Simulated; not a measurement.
# Zn3Sn2, r2SCAN: a self-consistent calculation at fixed positions

Program: an electronic-structure code (development build), plane waves with its own PAW datasets. The cell is a known structure type with other elements put in, at an estimated volume. It was generated, and needn't be a real material.

## Input

Lengths are in Å, energies in eV and positions fractional. Keys for the starting density, mixing and convergence are left out.

```yaml
crystal:
  lattice:
    - [2.176443, 3.769707, 0.0]
    - [-2.176443, 3.769707, 0.0]
    - [0.0, 0.0, 6.881045]
  atoms:
    - { symbol: Zn, position: [0.0, 0.0, 0.0] }
    - { symbol: Sn, position: [0.3333, 0.3334, 0.235] }
    - { symbol: Sn, position: [0.6667, 0.6666, 0.765] }
    - { symbol: Zn, position: [0.3333, 0.3334, 0.63] }
    - { symbol: Zn, position: [0.6667, 0.6666, 0.37] }
kpoints:
  mp_grid: { grid: [5, 5, 3], shift: [0.0, 0.0, 0.5] }
magnetization:
  spin_polarized: false
scf:
  occupations: { method: fermi_dirac }
  lower_state_search: "off"
hamiltonian:
  pseudopotentials: { kind: paw }
  xc: r2scan
basis:
  ecutwfc: 500
```

## Result

- Free energy: -22053.1309 eV per cell, -4410.6262 eV per atom (its zero depends on the PAW datasets)
- Energy extrapolated to zero smearing: -22053.1060 eV per cell
- Valence electrons: 64
- k-points at the start of the run: 24
- Spin: not polarised

Electrons near each atom are the smooth valence density's integral over a sphere (radii in Å: Zn 1.40, Sn 1.40). The spheres may overlap, only waves up to 11 Å⁻¹ are summed, and the values aren't ionic charges.

| Atom | Electrons |
|---|---|
| Zn 1 | 11.04 |
| Sn 2 | 12.29 |
| Sn 3 | 12.29 |
| Zn 4 | 11.28 |
| Zn 5 | 11.28 |

Long-wave Fourier components of the smooth valence density, as its integral over the cell times exp(-iG·r), in electrons:

| h k l | d, Å | Re | Im |
|---|---|---|---|
| 0 0 1 | 6.881 | -1.77 | 0.00 |
| 0 1 0 | 3.770 | -9.68 | 0.00 |
| 1 0 0 | 3.770 | -9.66 | 0.00 |
| 1 1 0 | 3.770 | -9.66 | 0.00 |
| 0 0 2 | 3.441 | -9.99 | 0.00 |
| 0 1 1 | 3.306 | 10.1 | 0.00 |
| 0 1 -1 | 3.306 | 18.1 | 0.00 |
| 1 0 1 | 3.306 | 10.1 | 0.00 |
| 1 0 -1 | 3.306 | 18.1 | 0.00 |
| 1 1 1 | 3.306 | 18.1 | 0.00 |
| 1 1 -1 | 3.306 | 10.1 | 0.00 |
| 0 1 2 | 2.541 | -0.46 | 0.00 |
| 0 1 -2 | 2.541 | 30.3 | 0.00 |
| 1 0 2 | 2.541 | -0.47 | 0.00 |

This state isn't known to be the ground state.
